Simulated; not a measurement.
# Yb2Ir3NiPd4, a composed functional: a self-consistent calculation at fixed positions

Program: an electronic-structure code (development build), plane waves with its own PAW datasets. The cell is a crystal's, with a point defect. It was generated, and needn't be a real material.

## Input

Lengths are in Å, energies in eV and positions fractional. Keys for the starting density, mixing and convergence are left out.

```yaml
crystal:
  lattice:
    - [3.926421, 0.042746, 0.05368]
    - [0.042746, 3.889883, -0.009055]
    - [0.128841, -0.021733, 9.421801]
  atoms:
    - { symbol: Yb, position: [0.257896, 0.237644, 0.739526] }
    - { symbol: Yb, position: [0.736557, 0.702467, 0.24486] }
    - { symbol: Ir, position: [0.243318, 0.250847, 0.377743] }
    - { symbol: Ni, position: [0.77546, 0.730542, 0.619637] }
    - { symbol: Pd, position: [0.76617, 0.210884, 0.49824] }
    - { symbol: Pd, position: [0.234396, 0.717726, 0.515393] }
    - { symbol: Pd, position: [0.230797, 0.241345, 0.124426] }
    - { symbol: Pd, position: [0.761346, 0.772238, 0.86914] }
    - { symbol: Ir, position: [0.750139, 0.277436, 0.003316] }
    - { symbol: Ir, position: [0.272035, 0.764471, 0.985499] }
kpoints:
  mp_grid: { grid: [5, 5, 2], shift: [0.0, 0.5, 0.0] }
magnetization:
  spin_polarized: false
scf:
  occupations: { method: cold, width: 0.2742 }
  lower_state_search: "off"
hamiltonian:
  pseudopotentials: { kind: paw }
  xc: { exchange: rpbe, correlation: lyp }
basis:
  ecutwfc: 420
```

## Result

- Free energy: -97138.5329 eV per cell, -9713.8533 eV per atom (its zero depends on the PAW datasets)
- Energy extrapolated to zero smearing: -97138.7462 eV per cell
- Valence electrons: 189
- k-points at the start of the run: 26
- Spin: not polarised

Electrons near each atom are the smooth valence density's integral over a sphere (radii in Å: Yb 1.40, Ir 1.40, Ni 1.38, Pd 1.40). The spheres may overlap, only waves up to 11 Å⁻¹ are summed, and the values aren't ionic charges.

| Atom | Electrons |
|---|---|
| Yb 1 | 22.26 |
| Yb 2 | 22.29 |
| Ir 3 | 16.94 |
| Ni 4 | 18.90 |
| Pd 5 | 18.33 |
| Pd 6 | 18.39 |
| Pd 7 | 18.58 |
| Pd 8 | 18.56 |
| Ir 9 | 16.89 |
| Ir 10 | 16.91 |

Long-wave Fourier components of the smooth valence density, as its integral over the cell times exp(-iG·r), in electrons:

| h k l | d, Å | Re | Im |
|---|---|---|---|
| 0 0 1 | 9.419 | -3.43 | 3.80 |
| 0 0 2 | 4.710 | 16.8 | -7.00 |
| 1 0 0 | 3.925 | 4.10 | 2.82 |
| 0 1 0 | 3.889 | -3.77 | 2.16 |
| 1 0 1 | 3.659 | -2.55 | 0.77 |
| 0 1 -1 | 3.601 | 5.56 | -7.29 |
| 0 1 1 | 3.588 | -2.87 | 5.22 |
| 1 0 -1 | 3.588 | -6.50 | -2.19 |
| 0 0 3 | 3.140 | -3.54 | 7.49 |
| 1 0 2 | 3.057 | 2.23 | -2.57 |
| 0 1 -2 | 3.006 | 3.52 | -3.47 |
| 0 1 2 | 2.991 | 2.59 | 3.58 |
| 1 0 -2 | 2.975 | 4.20 | 2.61 |
| 1 1 0 | 2.793 | -34.7 | -4.67 |

This state isn't known to be the ground state.
